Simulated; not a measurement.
# Rh2Si2Gd2, PBE: a self-consistent calculation at fixed positions

Program: an electronic-structure code (development build), plane waves with its own PAW datasets. The cell is a known structure type with other elements put in, at an estimated volume. It was generated, and needn't be a real material.

## Input

Lengths are in Å, energies in eV and positions fractional. Keys for the starting density, mixing and convergence are left out.

```yaml
crystal:
  lattice:
    - [4.216024, 0.0, 0.0]
    - [0.0, 4.216024, 0.0]
    - [0.0, 0.0, 6.653902]
  atoms:
    - { symbol: Rh, position: [0.75, 0.25, 0.0] }
    - { symbol: Rh, position: [0.25, 0.75, 0.0] }
    - { symbol: Si, position: [0.25, 0.25, 0.175] }
    - { symbol: Si, position: [0.75, 0.75, 0.825] }
    - { symbol: Gd, position: [0.25, 0.25, 0.679] }
    - { symbol: Gd, position: [0.75, 0.75, 0.321] }
kpoints:
  mp_grid: { grid: [4, 4, 3], shift: [0.0, 0.0, 0.5] }
magnetization:
  spin_polarized: false
scf:
  occupations: { method: methfessel_paxton, width: 0.0775 }
  lower_state_search: "off"
hamiltonian:
  pseudopotentials: { kind: paw }
  xc: pbe
basis:
  ecutwfc: 420
```

## Result

- Free energy: -32732.0108 eV per cell, -5455.3351 eV per atom (its zero depends on the PAW datasets)
- Energy extrapolated to zero smearing: -32732.0091 eV per cell
- Valence electrons: 78
- k-points at the start of the run: 12
- Spin: not polarised

Electrons near each atom are the smooth valence density's integral over a sphere (radii in Å: Rh 1.40, Si 1.40, Gd 1.40). The spheres may overlap, only waves up to 11 Å⁻¹ are summed, and the values aren't ionic charges.

| Atom | Electrons |
|---|---|
| Rh 1 | 16.61 |
| Rh 2 | 16.61 |
| Si 3 | 3.73 |
| Si 4 | 3.73 |
| Gd 5 | 15.88 |
| Gd 6 | 15.88 |

Long-wave Fourier components of the smooth valence density, as the integral over the cell of the density times exp(-iG·r), in electrons:

| h k l | d, Å | Re | Im |
|---|---|---|---|
| 0 0 1 | 6.654 | 20.0 | 0.00 |
| 0 1 1 | 3.561 | 18.7 | 0.00 |
| 0 1 -1 | 3.561 | -18.7 | 0.00 |
| 1 0 1 | 3.561 | 18.7 | 0.00 |
| 1 0 -1 | 3.561 | -18.7 | 0.00 |
| 0 0 2 | 3.327 | 6.87 | 0.00 |
| 1 1 0 | 2.981 | -1.71 | 0.00 |
| 1 -1 0 | 2.981 | 1.71 | 0.00 |
| 1 1 1 | 2.721 | 27.3 | 0.00 |
| 1 1 -1 | 2.721 | 27.3 | 0.00 |
| 1 -1 1 | 2.721 | -27.3 | 0.00 |
| 1 -1 -1 | 2.721 | -27.3 | 0.00 |
| 0 1 2 | 2.612 | -15.4 | 0.00 |
| 0 1 -2 | 2.612 | 15.4 | 0.00 |

A later search on this cell and these settings reached a state 40 meV per atom lower, so the state above isn't the ground state. Spin polarisation was switched off, and a magnetic state may lie much lower.
